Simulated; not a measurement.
# C, PBE: a self-consistent calculation at fixed positions

Program: an electronic-structure code (development build), plane waves with its own PAW datasets. The system is an isolated atom, molecule or cluster in a periodic box.

## Input

Lengths are in Å, energies in eV and positions fractional. Keys for the starting density, mixing and convergence are left out.

```yaml
crystal:
  lattice:
    - [10.11801, 0.0, 0.0]
    - [0.0, 10.11801, 0.0]
    - [0.0, 0.0, 10.11801]
  atoms:
    - { symbol: C, position: [0.5, 0.5, 0.5], spin: 2.0 }
kpoints:
  mp_grid: { grid: [1, 1, 1], shift: [0.0, 0.0, 0.0] }
magnetization:
  spin_polarized: true
scf:
  occupations: { method: fermi_dirac }
hamiltonian:
  pseudopotentials: { kind: paw }
  xc: pbe
basis:
  ecutwfc: 420
```

## Result

- Free energy: -243.1358 eV per cell, -243.1358 eV per atom (its zero depends on the PAW datasets)
- Energy extrapolated to zero smearing: -243.0404 eV per cell
- Valence electrons: 4
- k-points at the start of the run: 1
- Spin: collinear
- Total spin moment of the cell: about 2.0 μB

Electrons near each atom are the smooth valence density's integral over a sphere (radii in Å: C 1.06). The spheres may overlap, only waves up to 11 Å⁻¹ are summed, and the values aren't ionic charges. The spin moments are the program's own, from other spheres that don't overlap.

| Atom | Electrons | Spin moment, μB |
|---|---|---|
| C 1 | 2.89 | 2.00 |

Long-wave Fourier components of the smooth valence density, as its integral over the cell times exp(-iG·r), in electrons:

| h k l | d, Å | Re | Im |
|---|---|---|---|
| 0 0 1 | 10.118 | -3.76 | 0.00 |
| 0 1 0 | 10.118 | -3.76 | 0.00 |
| 1 0 0 | 10.118 | -3.76 | 0.00 |
| 0 1 1 | 7.154 | 3.54 | 0.00 |
| 0 1 -1 | 7.154 | 3.54 | 0.00 |
| 1 0 1 | 7.154 | 3.54 | 0.00 |
| 1 0 -1 | 7.154 | 3.54 | 0.00 |
| 1 1 0 | 7.154 | 3.54 | 0.00 |
| 1 -1 0 | 7.154 | 3.54 | 0.00 |
| 1 1 1 | 5.842 | -3.33 | 0.00 |
| 1 1 -1 | 5.842 | -3.33 | 0.00 |
| 1 -1 1 | 5.842 | -3.33 | 0.00 |
| 1 -1 -1 | 5.842 | -3.33 | 0.00 |
| 0 0 2 | 5.059 | 3.15 | 0.00 |

This state isn't known to be the ground state.
